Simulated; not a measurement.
# O, PBE: a self-consistent calculation at fixed positions

Program: an electronic-structure code (development build), plane waves with its own PAW datasets. The system is an isolated atom, molecule or cluster in a periodic box.

## Input

Lengths are in Å, energies in eV and positions fractional. Keys for the starting density, mixing and convergence are left out.

```yaml
crystal:
  lattice:
    - [7.749684, 0.0, 0.0]
    - [0.0, 5.814445, 0.0]
    - [0.0, 0.0, 6.272693]
  atoms:
    - { symbol: O, position: [0.462012, 0.635286, 0.741256] }
kpoints:
  mp_grid: { grid: [1, 1, 1], shift: [0.0, 0.0, 0.0] }
magnetization:
  spin_polarized: false
scf:
  occupations: { method: fermi_dirac }
  lower_state_search: "off"
hamiltonian:
  pseudopotentials: { kind: paw }
  xc: pbe
basis:
  ecutwfc: 420
```

## Result

- Free energy: -560.3306 eV per cell, -560.3306 eV per atom (its zero depends on the PAW datasets)
- Energy extrapolated to zero smearing: -560.1396 eV per cell
- Valence electrons: 6
- k-points at the start of the run: 1
- Spin: not polarised

Electrons near each atom are the smooth valence density's integral over a sphere (radii in Å: O 0.95). The spheres may overlap, only waves up to 11 Å⁻¹ are summed, and the values aren't ionic charges.

| Atom | Electrons |
|---|---|
| O 1 | 5.00 |

Long-wave Fourier components of the smooth valence density, as its integral over the cell times exp(-iG·r), in electrons:

| h k l | d, Å | Re | Im |
|---|---|---|---|
| 1 0 0 | 7.750 | -5.50 | -1.34 |
| 0 0 1 | 6.273 | -0.30 | 5.48 |
| 0 1 0 | 5.814 | -3.57 | 4.07 |
| 1 0 1 | 4.876 | 1.50 | -4.97 |
| 1 0 -1 | 4.876 | -0.95 | 5.10 |
| 1 1 0 | 4.651 | 4.19 | -2.94 |
| 1 -1 0 | 4.651 | 2.37 | 4.54 |
| 0 1 1 | 4.264 | -3.55 | -3.48 |
| 0 1 -1 | 4.264 | 3.91 | 3.07 |
| 2 0 0 | 3.875 | 4.25 | 2.20 |
| 1 1 1 | 3.736 | 2.49 | 4.00 |
| 1 1 -1 | 3.736 | -2.91 | -3.70 |
| 1 -1 1 | 3.736 | -4.29 | 1.95 |
| 1 -1 -1 | 3.736 | 4.05 | -2.41 |

This state isn't known to be the ground state.
